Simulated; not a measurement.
# W, a composed functional: a self-consistent calculation at fixed positions

Program: an electronic-structure code (development build), plane waves with its own PAW datasets. The system is an isolated atom, molecule or cluster in a periodic box.

## Input

Lengths are in Å, energies in eV and positions fractional. Keys for the starting density, mixing and convergence are left out.

```yaml
crystal:
  lattice:
    - [9.610047, 0.0, 0.0]
    - [0.0, 9.898799, 0.0]
    - [0.0, 0.0, 9.882626]
  atoms:
    - { symbol: W, position: [0.5, 0.5, 0.5], spin: -2.0 }
kpoints:
  mp_grid: { grid: [1, 1, 1], shift: [0.0, 0.0, 0.0] }
magnetization:
  spin_polarized: true
scf:
  occupations: { method: fermi_dirac, width: 0.0116 }
hamiltonian:
  pseudopotentials: { kind: paw }
  xc:
    exchange: { pbe: { weight: 1.0, kappa: 0.518, mu: 0.1914 } }
    correlation: pbe
basis:
  ecutwfc: 420
```

## Result

- Free energy: -10324.6213 eV per cell, -10324.6213 eV per atom (its zero depends on the PAW datasets)
- Energy extrapolated to zero smearing: -10324.6213 eV per cell
- Valence electrons: 14
- k-points at the start of the run: 1
- Spin: collinear
- Total spin moment of the cell: about -6.0 μB

Electrons near each atom are the smooth valence density's integral over a sphere (radii in Å: W 1.40). The spheres may overlap, only waves up to 11 Å⁻¹ are summed, and the values aren't ionic charges. The spin moments are the program's own, from other spheres that don't overlap.

| Atom | Electrons | Spin moment, μB |
|---|---|---|
| W 1 | 12.05 | -6.00 |

Long-wave Fourier components of the smooth valence density, as its integral over the cell times exp(-iG·r), in electrons:

| h k l | d, Å | Re | Im |
|---|---|---|---|
| 0 1 0 | 9.899 | -13.1 | 0.00 |
| 0 0 1 | 9.883 | -13.0 | 0.00 |
| 1 0 0 | 9.610 | -13.0 | 0.00 |
| 0 1 1 | 6.994 | 12.2 | 0.00 |
| 0 1 -1 | 6.994 | 12.2 | 0.00 |
| 1 1 0 | 6.895 | 12.2 | 0.00 |
| 1 -1 0 | 6.895 | 12.2 | 0.00 |
| 1 0 1 | 6.890 | 12.2 | 0.00 |
| 1 0 -1 | 6.890 | 12.2 | 0.00 |
| 1 1 1 | 5.655 | -11.4 | 0.00 |
| 1 1 -1 | 5.655 | -11.4 | 0.00 |
| 1 -1 1 | 5.655 | -11.4 | 0.00 |
| 1 -1 -1 | 5.655 | -11.4 | 0.00 |
| 0 2 0 | 4.949 | 10.8 | 0.00 |

This state isn't known to be the ground state.
